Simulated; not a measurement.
# ThCo2, a composed functional: a self-consistent calculation at fixed positions

Program: an electronic-structure code (development build), plane waves with its own PAW datasets. The cell matches entry 2310523 of the Crystallography Open Database, at 0.970 times its volume per atom.

## Input

Lengths are in Å, energies in eV and positions fractional. Keys for the starting density, mixing and convergence are left out.

```yaml
crystal:
  lattice:
    - [0.0, 3.974822, 0.0]
    - [3.974822, 0.0, 0.0]
    - [1.987411, 1.987411, -4.831165]
  atoms:
    - { symbol: Th, position: [0.0, 0.0, 0.0] }
    - { symbol: Co, position: [0.75, 0.25, 0.5], spin: -3.0 }
    - { symbol: Co, position: [0.25, 0.75, 0.5], spin: 3.0 }
kpoints:
  mp_grid: { grid: [5, 5, 4], shift: [0, 0, 0] }
magnetization:
  spin_polarized: true
scf:
  occupations: { method: gaussian, width: 0.1743 }
hamiltonian:
  pseudopotentials: { kind: paw }
  xc: { exchange: pbe, correlation: pbe, exx: { coeff: 0.298 } }
basis:
  ecutwfc: 420
```

## Result

- Free energy: -23479.2825 eV per cell, -7826.4275 eV per atom (its zero depends on the PAW datasets)
- Energy extrapolated to zero smearing: -23479.2823 eV per cell
- Valence electrons: 46
- k-points at the start of the run: 33
- Spin: collinear
- Total spin moment of the cell: about 0.0 μB

Electrons near each atom are the smooth valence density's integral over a sphere (radii in Å: Th 1.40, Co 1.39). The spheres may overlap, only waves up to 11 Å⁻¹ are summed, and the values aren't ionic charges. The spin moments are the program's own, from other spheres that don't overlap.

| Atom | Electrons | Spin moment, μB |
|---|---|---|
| Th 1 | 8.41 | 0.00 |
| Co 2 | 16.16 | -1.99 |
| Co 3 | 16.16 | 1.99 |

Long-wave Fourier components of the smooth valence density, as its integral over the cell times exp(-iG·r), in electrons:

| h k l | d, Å | Re | Im |
|---|---|---|---|
| 0 0 1 | 4.831 | -22.6 | 0.00 |
| 0 1 0 | 3.676 | 5.22 | 0.00 |
| 0 1 1 | 3.676 | 5.22 | 0.00 |
| 1 0 0 | 3.676 | 5.22 | 0.00 |
| 1 0 1 | 3.676 | 5.22 | 0.00 |
| 1 1 1 | 2.811 | -21.0 | 0.00 |
| 1 -1 0 | 2.811 | -21.1 | 0.00 |
| 0 1 2 | 2.502 | 2.45 | 0.00 |
| 0 1 -1 | 2.502 | 2.45 | 0.00 |
| 1 0 2 | 2.502 | 2.45 | 0.00 |
| 1 0 -1 | 2.502 | 2.45 | 0.00 |
| 1 1 0 | 2.429 | 24.4 | 0.00 |
| 1 1 2 | 2.429 | 24.4 | 0.00 |
| 1 -1 1 | 2.429 | 24.4 | 0.00 |

This state isn't known to be the ground state.
